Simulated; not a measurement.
# B4Er2C4, PBE: a self-consistent calculation at fixed positions

Program: an electronic-structure code (development build), plane waves with its own PAW datasets. The cell matches entry 1526169 of the Crystallography Open Database, at 1.025 times its volume per atom.

## Input

Lengths are in Å, energies in eV and positions fractional. Keys for the starting density, mixing and convergence are left out.

```yaml
crystal:
  lattice:
    - [5.377721, 0.0, 0.0]
    - [0.0, 5.377721, 0.0]
    - [0.0, 0.0, 3.535971]
  atoms:
    - { symbol: B, position: [0.3624, 0.8624, 0.5] }
    - { symbol: B, position: [0.1376, 0.3624, 0.5] }
    - { symbol: B, position: [0.6376, 0.1376, 0.5] }
    - { symbol: B, position: [0.8624, 0.6376, 0.5] }
    - { symbol: Er, position: [0.0, 0.0, 0.0] }
    - { symbol: Er, position: [0.5, 0.5, 0.0] }
    - { symbol: C, position: [0.1619, 0.6619, 0.5] }
    - { symbol: C, position: [0.3381, 0.1619, 0.5] }
    - { symbol: C, position: [0.8381, 0.3381, 0.5] }
    - { symbol: C, position: [0.6619, 0.8381, 0.5] }
kpoints:
  mp_grid: { grid: [4, 4, 5], shift: [0.5, 0.5, 0.5] }
magnetization:
  spin_polarized: false
scf:
  occupations: { method: fermi_dirac }
  lower_state_search: "off"
hamiltonian:
  pseudopotentials: { kind: paw }
  xc: pbe
basis:
  ecutwfc: 420
```

## Result

- Free energy: -25803.7786 eV per cell, -2580.3779 eV per atom (its zero depends on the PAW datasets)
- Energy extrapolated to zero smearing: -25803.2514 eV per cell
- Valence electrons: 72
- k-points at the start of the run: 9
- Spin: not polarised

Electrons near each atom are the smooth valence density's integral over a sphere (radii in Å: B 1.15, Er 1.40, C 1.06). The spheres may overlap, only waves up to 11 Å⁻¹ are summed, and the values aren't ionic charges.

| Atom | Electrons |
|---|---|
| B 1 | 3.77 |
| B 2 | 3.77 |
| B 3 | 3.77 |
| B 4 | 3.77 |
| Er 5 | 20.11 |
| Er 6 | 20.11 |
| C 7 | 4.29 |
| C 8 | 4.29 |
| C 9 | 4.29 |
| C 10 | 4.29 |

Long-wave Fourier components of the smooth valence density, as its integral over the cell times exp(-iG·r), in electrons:

| h k l | d, Å | Re | Im |
|---|---|---|---|
| 1 1 0 | 3.803 | 26.9 | 0.00 |
| 1 -1 0 | 3.803 | 26.9 | 0.00 |
| 0 0 1 | 3.536 | 14.0 | 0.00 |
| 0 2 0 | 2.689 | 22.2 | 0.00 |
| 2 0 0 | 2.689 | 22.2 | 0.00 |
| 1 1 1 | 2.590 | 30.2 | 0.00 |
| 1 1 -1 | 2.590 | 30.2 | 0.00 |
| 1 -1 1 | 2.590 | 30.2 | 0.00 |
| 1 -1 -1 | 2.590 | 30.2 | 0.00 |
| 1 2 0 | 2.405 | -2.87 | 0.00 |
| 1 -2 0 | 2.405 | 2.87 | 0.00 |
| 2 1 0 | 2.405 | 2.87 | 0.00 |
| 2 -1 0 | 2.405 | -2.87 | 0.00 |
| 0 2 1 | 2.140 | 25.3 | 0.00 |

This state isn't known to be the ground state.
